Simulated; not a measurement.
# Ni2Hf4, a composed functional: a self-consistent calculation at fixed positions

Program: an electronic-structure code (development build), plane waves with its own PAW datasets. The cell is strained, with displaced atoms. It was generated, and needn't be a real material.

## Input

Lengths are in Å, energies in eV and positions fractional. Keys for the starting density, mixing and convergence are left out.

```yaml
crystal:
  lattice:
    - [-3.170771, 3.162679, 2.583661]
    - [3.183027, -3.2024, 2.647049]
    - [3.240007, 3.271637, -2.632103]
  atoms:
    - { symbol: Ni, position: [0.239301, 0.216523, 0.983912] }
    - { symbol: Ni, position: [0.742423, 0.753075, 0.961384] }
    - { symbol: Hf, position: [0.681467, 0.142146, 0.817508] }
    - { symbol: Hf, position: [0.179998, 0.365754, 0.515452] }
    - { symbol: Hf, position: [0.360245, 0.83734, 0.187518] }
    - { symbol: Hf, position: [0.886265, 0.692774, 0.518231] }
kpoints:
  mp_grid: { grid: [5, 5, 4], shift: [0.5, 0.0, 0.0] }
magnetization:
  spin_polarized: false
scf:
  occupations: { method: fermi_dirac }
  lower_state_search: "off"
hamiltonian:
  pseudopotentials: { kind: paw }
  xc: { exchange: r2scan, correlation: pbe }
basis:
  ecutwfc: 500
```

## Result

- Free energy: -74613.8816 eV per cell, -12435.6469 eV per atom (its zero depends on the PAW datasets)
- Energy extrapolated to zero smearing: -74613.7837 eV per cell
- Valence electrons: 140
- k-points at the start of the run: 51
- Spin: not polarised

Electrons near each atom are the smooth valence density's integral over a sphere (radii in Å: Ni 1.38, Hf 1.40). The spheres may overlap, only waves up to 11 Å⁻¹ are summed, and the values aren't ionic charges.

| Atom | Electrons |
|---|---|
| Ni 1 | 17.93 |
| Ni 2 | 17.97 |
| Hf 3 | 24.05 |
| Hf 4 | 24.01 |
| Hf 5 | 23.95 |
| Hf 6 | 24.05 |

Long-wave Fourier components of the smooth valence density, as its integral over the cell times exp(-iG·r), in electrons:

| h k l | d, Å | Re | Im |
|---|---|---|---|
| 0 0 1 | 4.595 | 5.42 | 9.72 |
| 1 -1 0 | 4.497 | 5.31 | 6.73 |
| 0 1 -1 | 4.089 | 5.80 | -3.87 |
| 0 1 0 | 4.065 | 6.24 | 5.75 |
| 1 0 -1 | 4.046 | 1.14 | -0.44 |
| 1 0 0 | 4.028 | 2.86 | -2.23 |
| 1 -1 1 | 3.216 | -1.29 | 8.84 |
| 1 -1 -1 | 3.211 | 1.41 | -4.74 |
| 1 1 -1 | 2.615 | 36.4 | -9.95 |
| 0 1 -2 | 2.549 | -40.5 | -4.93 |
| 1 0 -2 | 2.538 | 51.5 | -4.00 |
| 0 1 1 | 2.532 | 45.9 | -2.70 |
| 1 0 1 | 2.525 | -49.0 | 9.79 |
| 1 -2 1 | 2.520 | 51.0 | -2.10 |

This state isn't known to be the ground state.
